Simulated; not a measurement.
# Dy6Ni2Co2, r2SCAN: a self-consistent calculation at fixed positions

Program: an electronic-structure code (development build), plane waves with its own PAW datasets. The cell is a known structure type with other elements put in, at an estimated volume. It was generated, and needn't be a real material.

## Input

Lengths are in Å, energies in eV and positions fractional. Keys for the starting density, mixing and convergence are left out.

```yaml
crystal:
  lattice:
    - [0.0, 3.765789, 0.0]
    - [6.622585, -1.882895, 0.0]
    - [3.079129, 0.0, -8.902558]
  atoms:
    - { symbol: Dy, position: [0.36691, 0.73382, 0.99913] }
    - { symbol: Dy, position: [0.63309, 0.26618, 0.00087] }
    - { symbol: Dy, position: [0.36179, 0.72358, 0.37397] }
    - { symbol: Dy, position: [0.63821, 0.27642, 0.62603] }
    - { symbol: Dy, position: [0.10373, 0.20746, 0.3227] }
    - { symbol: Dy, position: [0.89627, 0.79254, 0.6773] }
    - { symbol: Ni, position: [0.0354, 0.0708, 0.8575] }
    - { symbol: Ni, position: [0.9646, 0.9292, 0.1425] }
    - { symbol: Co, position: [0.2378, 0.4756, 0.7629] }
    - { symbol: Co, position: [0.7622, 0.5244, 0.2371] }
kpoints:
  mp_grid: { grid: [5, 3, 2], shift: [0.5, 0.5, 0.0] }
magnetization:
  spin_polarized: false
scf:
  occupations: { method: gaussian, width: 0.1206 }
  lower_state_search: standard
hamiltonian:
  pseudopotentials: { kind: paw }
  xc: r2scan
basis:
  ecutwfc: 500
```

## Result

- Free energy: -85634.4573 eV per cell, -8563.4457 eV per atom (its zero depends on the PAW datasets)
- Energy extrapolated to zero smearing: -85634.1654 eV per cell
- Valence electrons: 190
- k-points at the start of the run: 16
- Spin: not polarised

Electrons near each atom are the smooth valence density's integral over a sphere (radii in Å: Dy 1.40, Ni 1.38, Co 1.39). The spheres may overlap, only waves up to 11 Å⁻¹ are summed, and the values aren't ionic charges.

| Atom | Electrons |
|---|---|
| Dy 1 | 17.86 |
| Dy 2 | 17.86 |
| Dy 3 | 17.85 |
| Dy 4 | 17.85 |
| Dy 5 | 17.93 |
| Dy 6 | 17.93 |
| Ni 7 | 17.69 |
| Ni 8 | 17.69 |
| Co 9 | 16.65 |
| Co 10 | 16.65 |

Long-wave Fourier components of the smooth valence density, as its integral over the cell times exp(-iG·r), in electrons:

| h k l | d, Å | Re | Im |
|---|---|---|---|
| 0 0 1 | 8.903 | 19.1 | 0.00 |
| 0 1 0 | 6.259 | -1.05 | 0.00 |
| 0 1 1 | 6.153 | 23.0 | 0.00 |
| 0 1 -1 | 4.478 | 2.52 | 0.00 |
| 0 0 2 | 4.451 | -24.3 | 0.00 |
| 0 1 2 | 4.363 | 21.1 | 0.00 |
| 1 -1 0 | 3.606 | 16.1 | 0.00 |
| 1 0 0 | 3.606 | 16.1 | 0.00 |
| 1 0 1 | 3.458 | 4.28 | 0.00 |
| 1 -1 -1 | 3.458 | 4.29 | 0.00 |
| 0 2 1 | 3.310 | 5.83 | 0.00 |
| 1 -1 1 | 3.238 | 0.19 | 0.00 |
| 1 0 -1 | 3.238 | 0.18 | 0.00 |
| 0 1 -2 | 3.171 | 6.76 | 0.00 |

This state isn't known to be the ground state.
